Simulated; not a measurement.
# Cu4Np4Se8, PBE: a self-consistent calculation at fixed positions

Program: an electronic-structure code (development build), plane waves with its own PAW datasets. The cell matches entry 2221217 of the Crystallography Open Database, at 1.035 times its volume per atom.

## Input

Lengths are in Å, energies in eV and positions fractional. Keys for the starting density, mixing and convergence are left out.

```yaml
crystal:
  lattice:
    - [6.756238, 0.0, 0.0]
    - [0.0, 7.523745, 0.0]
    - [-0.895437, 0.0, 7.132143]
  atoms:
    - { symbol: Cu, position: [0.07, 0.66155, 0.04945] }
    - { symbol: Cu, position: [0.93, 0.16155, 0.45055] }
    - { symbol: Cu, position: [0.93, 0.33845, 0.95055] }
    - { symbol: Cu, position: [0.07, 0.83845, 0.54945] }
    - { symbol: Np, position: [0.30684, 0.04823, 0.19759] }
    - { symbol: Np, position: [0.69316, 0.54823, 0.30241] }
    - { symbol: Np, position: [0.69316, 0.95177, 0.80241] }
    - { symbol: Np, position: [0.30684, 0.45177, 0.69759] }
    - { symbol: Se, position: [0.09977, 0.39107, 0.28075] }
    - { symbol: Se, position: [0.90023, 0.89107, 0.21925] }
    - { symbol: Se, position: [0.90023, 0.60893, 0.71925] }
    - { symbol: Se, position: [0.09977, 0.10893, 0.78075] }
    - { symbol: Se, position: [0.58173, 0.27585, 0.00026] }
    - { symbol: Se, position: [0.41827, 0.77585, 0.49974] }
    - { symbol: Se, position: [0.41827, 0.72415, 0.99974] }
    - { symbol: Se, position: [0.58173, 0.22415, 0.50026] }
kpoints:
  mp_grid: { grid: [3, 3, 3], shift: [0.5, 0.0, 0.0] }
magnetization:
  spin_polarized: false
scf:
  occupations: { method: fermi_dirac }
  lower_state_search: "off"
hamiltonian:
  pseudopotentials: { kind: paw }
  xc: pbe
basis:
  ecutwfc: 420
```

## Result

- Free energy: -128519.0699 eV per cell, -8032.4419 eV per atom (its zero depends on the PAW datasets)
- Energy extrapolated to zero smearing: -128517.8977 eV per cell
- Valence electrons: 264
- k-points at the start of the run: 10
- Spin: not polarised

Electrons near each atom are the smooth valence density's integral over a sphere (radii in Å: Cu 1.40, Np 1.40, Se 1.40). The spheres may overlap, only waves up to 11 Å⁻¹ are summed, and the values aren't ionic charges.

| Atom | Electrons |
|---|---|
| Cu 1 | 18.51 |
| Cu 2 | 18.51 |
| Cu 3 | 18.51 |
| Cu 4 | 18.51 |
| Np 5 | 11.98 |
| Np 6 | 11.98 |
| Np 7 | 11.98 |
| Np 8 | 11.98 |
| Se 9 | 15.11 |
| Se 10 | 15.11 |
| Se 11 | 15.11 |
| Se 12 | 15.11 |
| Se 13 | 15.14 |
| Se 14 | 15.14 |
| Se 15 | 15.14 |
| Se 16 | 15.14 |

Long-wave Fourier components of the smooth valence density, as the integral over the cell of the density times exp(-iG·r), in electrons:

| h k l | d, Å | Re | Im |
|---|---|---|---|
| 1 0 0 | 6.704 | 43.8 | 0.00 |
| 0 1 1 | 5.176 | -21.8 | 0.00 |
| 0 1 -1 | 5.176 | -21.8 | 0.00 |
| 1 1 0 | 5.005 | 19.1 | 0.00 |
| 1 -1 0 | 5.005 | -19.1 | 0.00 |
| 1 1 -1 | 4.289 | -15.8 | 0.00 |
| 1 -1 -1 | 4.289 | -15.8 | 0.00 |
| 1 1 1 | 3.929 | -23.1 | 0.00 |
| 1 -1 1 | 3.929 | -23.1 | 0.00 |
| 0 2 0 | 3.762 | -37.2 | 0.00 |
| 0 0 2 | 3.566 | 28.8 | 0.00 |
| 2 0 0 | 3.352 | 54.8 | 0.00 |
| 0 2 1 | 3.327 | 11.9 | 0.00 |
| 0 2 -1 | 3.327 | -11.9 | 0.00 |

This state isn't known to be the ground state.
